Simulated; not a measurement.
# Ga2Mo6, a composed functional: a self-consistent calculation at fixed positions

Program: an electronic-structure code (development build), plane waves with its own PAW datasets. The cell matches entry 4003988 of the Crystallography Open Database, at 1.029 times its volume per atom.

## Input

Lengths are in Å, energies in eV and positions fractional. Keys for the starting density, mixing and convergence are left out.

```yaml
crystal:
  lattice:
    - [4.986883, 0.0, 0.0]
    - [0.0, 4.986883, 0.0]
    - [0.0, 0.0, 4.986883]
  atoms:
    - { symbol: Ga, position: [0.0, 0.0, 0.0] }
    - { symbol: Ga, position: [0.5, 0.5, 0.5] }
    - { symbol: Mo, position: [0.25, 0.0, 0.5] }
    - { symbol: Mo, position: [0.5, 0.75, 0.0] }
    - { symbol: Mo, position: [0.75, 0.0, 0.5] }
    - { symbol: Mo, position: [0.5, 0.25, 0.0] }
    - { symbol: Mo, position: [0.0, 0.5, 0.75] }
    - { symbol: Mo, position: [0.0, 0.5, 0.25] }
kpoints:
  mp_grid: { grid: [4, 4, 4], shift: [0.0, 0.0, 0.0] }
magnetization:
  spin_polarized: false
scf:
  occupations: { method: fermi_dirac }
  lower_state_search: "off"
hamiltonian:
  pseudopotentials: { kind: paw }
  xc: { exchange: r2scan, correlation: pbe }
basis:
  ecutwfc: 500
```

## Result

- Free energy: -37382.5902 eV per cell, -4672.8238 eV per atom (its zero depends on the PAW datasets)
- Energy extrapolated to zero smearing: -37382.5390 eV per cell
- Valence electrons: 110
- k-points at the start of the run: 10
- Spin: not polarised

Electrons near each atom are the smooth valence density's integral over a sphere (radii in Å: Ga 1.40, Mo 1.40). The spheres may overlap, only waves up to 11 Å⁻¹ are summed, and the values aren't ionic charges.

| Atom | Electrons |
|---|---|
| Ga 1 | 12.54 |
| Ga 2 | 12.54 |
| Mo 3 | 12.74 |
| Mo 4 | 12.74 |
| Mo 5 | 12.74 |
| Mo 6 | 12.74 |
| Mo 7 | 12.74 |
| Mo 8 | 12.74 |

Long-wave Fourier components of the smooth valence density, as its integral over the cell times exp(-iG·r), in electrons:

| h k l | d, Å | Re | Im |
|---|---|---|---|
| 0 1 1 | 3.526 | 1.82 | 0.00 |
| 0 1 -1 | 3.526 | 1.82 | 0.00 |
| 1 0 1 | 3.526 | 1.82 | 0.00 |
| 1 0 -1 | 3.526 | 1.82 | 0.00 |
| 1 1 0 | 3.526 | 1.82 | 0.00 |
| 1 -1 0 | 3.526 | 1.82 | 0.00 |
| 0 0 2 | 2.493 | 28.6 | 0.00 |
| 0 2 0 | 2.493 | 28.6 | 0.00 |
| 2 0 0 | 2.493 | 28.6 | 0.00 |
| 0 1 2 | 2.230 | 20.7 | 0.00 |
| 0 1 -2 | 2.230 | 20.7 | 0.00 |
| 0 2 1 | 2.230 | -20.7 | 0.00 |
| 0 2 -1 | 2.230 | -20.7 | 0.00 |
| 1 0 2 | 2.230 | -20.7 | 0.00 |

This state isn't known to be the ground state.
